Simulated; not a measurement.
# La3Mg3Tl3, r2SCAN: a self-consistent calculation at fixed positions

Program: an electronic-structure code (development build), plane waves with its own PAW datasets. The cell is a known structure type with other elements put in, at an estimated volume, with no exact symmetry. It was generated, and needn't be a real material.

## Input

Lengths are in Å, energies in eV and positions fractional. Keys for the starting density, mixing and convergence are left out.

```yaml
crystal:
  lattice:
    - [7.92267732, -0.00816048, -0.02369142]
    - [-3.96840623, 6.85962642, 0.04530517]
    - [-0.0144896, 0.02362934, 4.80112741]
  atoms:
    - { symbol: La, position: [0.421898, 0.998772, 0.991247] }
    - { symbol: La, position: [0.579172, 0.573611, 0.004732] }
    - { symbol: La, position: [0.99752, 0.418884, 0.995149] }
    - { symbol: Mg, position: [0.761031, 0.002112, 0.500741] }
    - { symbol: Mg, position: [0.24003, 0.244827, 0.495564] }
    - { symbol: Mg, position: [0.003729, 0.756792, 0.500065] }
    - { symbol: Tl, position: [0.004969, 0.002782, 0.003794] }
    - { symbol: Tl, position: [0.665664, 0.334763, 0.516516] }
    - { symbol: Tl, position: [0.330976, 0.675425, 0.505718] }
kpoints:
  mp_grid: { grid: [3, 3, 4], shift: [0.5, 0.5, 0.5] }
magnetization:
  spin_polarized: false
scf:
  occupations: { method: fermi_dirac, width: 0.0646 }
  lower_state_search: "off"
hamiltonian:
  pseudopotentials: { kind: paw }
  xc: r2scan
basis:
  ecutwfc: 500
```

## Result

- Free energy: -58953.3337 eV per cell, -6550.3704 eV per atom (its zero depends on the PAW datasets)
- Energy extrapolated to zero smearing: -58953.3287 eV per cell
- Valence electrons: 102
- k-points at the start of the run: 18
- Spin: not polarised

Electrons near each atom are the smooth valence density's integral over a sphere (radii in Å: La 1.40, Mg 1.40, Tl 1.40). The spheres may overlap, only waves up to 11 Å⁻¹ are summed, and the values aren't ionic charges.

| Atom | Electrons |
|---|---|
| La 1 | 8.15 |
| La 2 | 8.13 |
| La 3 | 8.14 |
| Mg 4 | 8.84 |
| Mg 5 | 8.85 |
| Mg 6 | 8.85 |
| Tl 7 | 11.46 |
| Tl 8 | 11.49 |
| Tl 9 | 11.48 |

Long-wave Fourier components of the smooth valence density, as its integral over the cell times exp(-iG·r), in electrons:

| h k l | d, Å | Re | Im |
|---|---|---|---|
| 1 -1 0 | 6.866 | 2.51 | -0.62 |
| 0 1 0 | 6.855 | 3.49 | -0.27 |
| 1 0 0 | 6.854 | 3.69 | -0.51 |
| 0 0 1 | 4.801 | -14.3 | 1.38 |
| 1 -2 0 | 3.962 | 12.0 | 6.73 |
| 2 -1 0 | 3.961 | 12.9 | -3.82 |
| 1 1 0 | 3.955 | 13.4 | 3.77 |
| 1 -1 -1 | 3.953 | 4.70 | 1.54 |
| 0 1 1 | 3.951 | 4.94 | -1.03 |
| 1 0 -1 | 3.933 | 4.92 | 0.96 |
| 1 0 1 | 3.932 | 3.80 | -0.63 |
| 1 -1 1 | 3.916 | 5.78 | -1.81 |
| 0 1 -1 | 3.914 | 4.01 | -0.08 |
| 2 -2 0 | 3.433 | 3.46 | -0.23 |

This state isn't known to be the ground state.
